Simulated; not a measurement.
# Mg8Au4, a composed functional: a self-consistent calculation at fixed positions

Program: an electronic-structure code (development build), plane waves with its own PAW datasets. The cell is a slab in vacuum. It was generated, and needn't be a real material.

## Input

Lengths are in Å, energies in eV and positions fractional. Keys for the starting density, mixing and convergence are left out.

```yaml
crystal:
  lattice:
    - [8.182942, 0.0, 0.0]
    - [0.114731, 6.208666, 0.0]
    - [0.0, 0.0, 16.175213]
  atoms:
    - { symbol: Mg, position: [0.07057, 0.799058, 0.213104] }
    - { symbol: Mg, position: [0.573722, 0.687192, 0.077218] }
    - { symbol: Mg, position: [0.454441, 0.310098, 0.191081] }
    - { symbol: Mg, position: [0.922827, 0.209364, 0.060805] }
    - { symbol: Au, position: [0.126849, 0.263125, 0.213689] }
    - { symbol: Au, position: [0.569046, 0.237151, 0.053926] }
    - { symbol: Au, position: [0.427613, 0.801415, 0.20198] }
    - { symbol: Au, position: [0.914524, 0.689989, 0.068103] }
    - { symbol: Mg, position: [0.79755, 0.432513, 0.199556] }
    - { symbol: Mg, position: [0.284588, 0.069568, 0.070578] }
    - { symbol: Mg, position: [0.779141, 0.970404, 0.212282] }
    - { symbol: Mg, position: [0.227065, 0.527812, 0.054921] }
kpoints:
  mp_grid: { grid: [3, 3, 1], shift: [0.5, 0.0, 0.0] }
magnetization:
  spin_polarized: false
scf:
  occupations: { method: gaussian, width: 0.0725 }
  lower_state_search: "off"
hamiltonian:
  pseudopotentials: { kind: paw }
  xc:
    exchange: { pbe: { weight: 1.0, kappa: 0.558, mu: 0.2107 } }
    correlation: pbesol
basis:
  ecutwfc: 420
```

## Result

- Free energy: -67939.9814 eV per cell, -5661.6651 eV per atom (its zero depends on the PAW datasets)
- Energy extrapolated to zero smearing: -67939.9768 eV per cell
- Valence electrons: 156
- k-points at the start of the run: 5
- Spin: not polarised

Electrons near each atom are the smooth valence density's integral over a sphere (radii in Å: Mg 1.40, Au 1.40). The spheres may overlap, only waves up to 11 Å⁻¹ are summed, and the values aren't ionic charges.

| Atom | Electrons |
|---|---|
| Mg 1 | 8.89 |
| Mg 2 | 9.03 |
| Mg 3 | 9.06 |
| Mg 4 | 8.83 |
| Au 5 | 17.77 |
| Au 6 | 17.86 |
| Au 7 | 17.81 |
| Au 8 | 17.82 |
| Mg 9 | 8.91 |
| Mg 10 | 8.97 |
| Mg 11 | 8.87 |
| Mg 12 | 8.85 |

Long-wave Fourier components of the smooth valence density, as its integral over the cell times exp(-iG·r), in electrons:

| h k l | d, Å | Re | Im |
|---|---|---|---|
| 0 0 1 | 16.175 | 91.4 | -103 |
| 1 0 0 | 8.181 | -1.29 | -2.34 |
| 0 0 2 | 8.088 | -11.1 | -90.0 |
| 1 0 1 | 7.301 | -9.46 | 3.24 |
| 1 0 -1 | 7.301 | 2.39 | 4.65 |
| 0 1 0 | 6.209 | -2.73 | -6.41 |
| 0 1 1 | 5.796 | -7.97 | -6.76 |
| 0 1 -1 | 5.796 | -3.97 | -3.35 |
| 1 0 2 | 5.752 | -3.09 | 15.0 |
| 1 0 -2 | 5.752 | -4.84 | 7.76 |
| 0 0 3 | 5.392 | -25.2 | -17.3 |
| 1 1 0 | 4.990 | -9.45 | 0.46 |
| 0 1 2 | 4.925 | -10.2 | 0.17 |
| 0 1 -2 | 4.925 | -7.49 | -7.09 |

This state isn't known to be the ground state.
